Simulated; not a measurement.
# Hg4As6I2, a composed functional: a self-consistent calculation at fixed positions

Program: an electronic-structure code (development build), plane waves with its own PAW datasets. The cell is a slab in vacuum. It was generated, and needn't be a real material.

## Input

Lengths are in Å, energies in eV and positions fractional. Keys for the starting density, mixing and convergence are left out.

```yaml
crystal:
  lattice:
    - [6.363712, 0.0, 0.0]
    - [0.789032, 7.79304, 0.0]
    - [0.0, 0.0, 14.968795]
  atoms:
    - { symbol: Hg, position: [0.108306, 0.737809, 0.024894] }
    - { symbol: Hg, position: [0.467581, 0.876658, 0.242335] }
    - { symbol: Hg, position: [0.886058, 0.316873, 0.122841] }
    - { symbol: Hg, position: [0.269944, 0.330172, 0.314152] }
    - { symbol: As, position: [0.931492, 0.146527, 0.348996] }
    - { symbol: As, position: [0.74386, 0.545265, 0.255252] }
    - { symbol: As, position: [0.844139, 0.020577, 0.217854] }
    - { symbol: As, position: [0.033146, 0.611402, 0.317952] }
    - { symbol: As, position: [0.113722, 0.873724, 0.203758] }
    - { symbol: As, position: [0.638103, 0.351513, 0.380999] }
    - { symbol: I, position: [0.638237, 0.785106, 0.045669] }
    - { symbol: I, position: [0.300828, 0.291744, 0.133395] }
kpoints:
  mp_grid: { grid: [3, 3, 1], shift: [0.5, 0.0, 0.0] }
magnetization:
  spin_polarized: false
scf:
  occupations: { method: cold, width: 0.0252 }
  lower_state_search: "off"
hamiltonian:
  pseudopotentials: { kind: paw }
  xc: { exchange: { rpw86: 0.57, slater: 0.43 }, correlation: lda }
basis:
  ecutwfc: 420
```

## Result

- Free energy: -99329.8530 eV per cell, -8277.4878 eV per atom (its zero depends on the PAW datasets)
- Energy extrapolated to zero smearing: -99329.8529 eV per cell
- Valence electrons: 204
- k-points at the start of the run: 5
- Spin: not polarised

Electrons near each atom are the smooth valence density's integral over a sphere (radii in Å: Hg 1.40, As 1.40, I 1.40). The spheres may overlap, only waves up to 11 Å⁻¹ are summed, and the values aren't ionic charges.

| Atom | Electrons |
|---|---|
| Hg 1 | 18.47 |
| Hg 2 | 18.65 |
| Hg 3 | 18.60 |
| Hg 4 | 18.74 |
| As 5 | 14.15 |
| As 6 | 14.19 |
| As 7 | 14.71 |
| As 8 | 14.17 |
| As 9 | 14.70 |
| As 10 | 14.04 |
| I 11 | 15.04 |
| I 12 | 15.18 |

Long-wave Fourier components of the smooth valence density, as the integral over the cell of the density times exp(-iG·r), in electrons:

| h k l | d, Å | Re | Im |
|---|---|---|---|
| 0 0 1 | 14.969 | 34.9 | -150 |
| 0 1 0 | 7.793 | -5.62 | -2.72 |
| 0 0 2 | 7.484 | -52.2 | -10.9 |
| 0 1 1 | 6.912 | -4.85 | 31.8 |
| 0 1 -1 | 6.912 | 23.5 | 28.9 |
| 1 0 0 | 6.331 | 27.1 | 5.51 |
| 1 0 1 | 5.831 | 13.1 | -23.1 |
| 1 0 -1 | 5.831 | 4.55 | 13.4 |
| 0 1 2 | 5.398 | 5.14 | -1.80 |
| 0 1 -2 | 5.398 | -22.0 | 30.9 |
| 1 1 0 | 5.176 | 1.85 | -1.94 |
| 0 0 3 | 4.990 | 31.1 | 5.21 |
| 1 1 1 | 4.892 | -16.0 | -1.25 |
| 1 1 -1 | 4.892 | -2.02 | -2.85 |

This state isn't known to be the ground state.
